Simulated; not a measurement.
# Sb3AuHf2, a composed functional: a self-consistent calculation at fixed positions

Program: an electronic-structure code (development build), plane waves with its own PAW datasets. The cell is a known structure type with other elements put in, at an estimated volume. It was generated, and needn't be a real material.

## Input

Lengths are in Å, energies in eV and positions fractional. Keys for the starting density, mixing and convergence are left out.

```yaml
crystal:
  lattice:
    - [3.95983, 0.0, 0.0]
    - [0.0, 3.95983, 0.0]
    - [0.0, 0.0, 8.678487]
  atoms:
    - { symbol: Sb, position: [0.5, 0.5, 0.0] }
    - { symbol: Au, position: [0.0, 0.0, 0.0] }
    - { symbol: Hf, position: [0.0, 0.5, 0.734] }
    - { symbol: Hf, position: [0.5, 0.0, 0.266] }
    - { symbol: Sb, position: [0.0, 0.5, 0.382] }
    - { symbol: Sb, position: [0.5, 0.0, 0.618] }
kpoints:
  mp_grid: { grid: [5, 5, 2], shift: [0.0, 0.0, 0.0] }
magnetization:
  spin_polarized: false
scf:
  occupations: { method: fermi_dirac, width: 0.0301 }
  lower_state_search: "off"
hamiltonian:
  pseudopotentials: { kind: paw }
  xc: { exchange: b88, correlation: vwn5 }
basis:
  ecutwfc: 420
```

## Result

- Free energy: -64660.1864 eV per cell, -10776.6977 eV per atom (its zero depends on the PAW datasets)
- Energy extrapolated to zero smearing: -64660.1799 eV per cell
- Valence electrons: 116
- k-points at the start of the run: 12
- Spin: not polarised

Electrons near each atom are the smooth valence density's integral over a sphere (radii in Å: Sb 1.40, Au 1.40, Hf 1.40). The spheres may overlap, only waves up to 11 Å⁻¹ are summed, and the values aren't ionic charges.

| Atom | Electrons |
|---|---|
| Sb 1 | 13.34 |
| Au 2 | 18.04 |
| Hf 3 | 23.92 |
| Hf 4 | 23.92 |
| Sb 5 | 13.31 |
| Sb 6 | 13.31 |

Long-wave Fourier components of the smooth valence density, as its integral over the cell times exp(-iG·r), in electrons:

| h k l | d, Å | Re | Im |
|---|---|---|---|
| 0 0 1 | 8.678 | 6.26 | 0.00 |
| 0 0 2 | 4.339 | -12.9 | 0.00 |
| 0 1 0 | 3.960 | 3.39 | 0.00 |
| 1 0 0 | 3.960 | 3.39 | 0.00 |
| 0 1 1 | 3.603 | 3.26 | -24.6 |
| 0 1 -1 | 3.603 | 3.26 | 24.6 |
| 1 0 1 | 3.603 | 3.26 | 24.6 |
| 1 0 -1 | 3.603 | 3.26 | -24.6 |
| 0 1 2 | 2.925 | 2.77 | -10.6 |
| 0 1 -2 | 2.925 | 2.77 | 10.6 |
| 1 0 2 | 2.925 | 2.77 | 10.6 |
| 1 0 -2 | 2.925 | 2.77 | -10.6 |
| 0 0 3 | 2.893 | 40.7 | 0.00 |
| 1 1 0 | 2.800 | -30.4 | 0.00 |

This state isn't known to be the ground state.
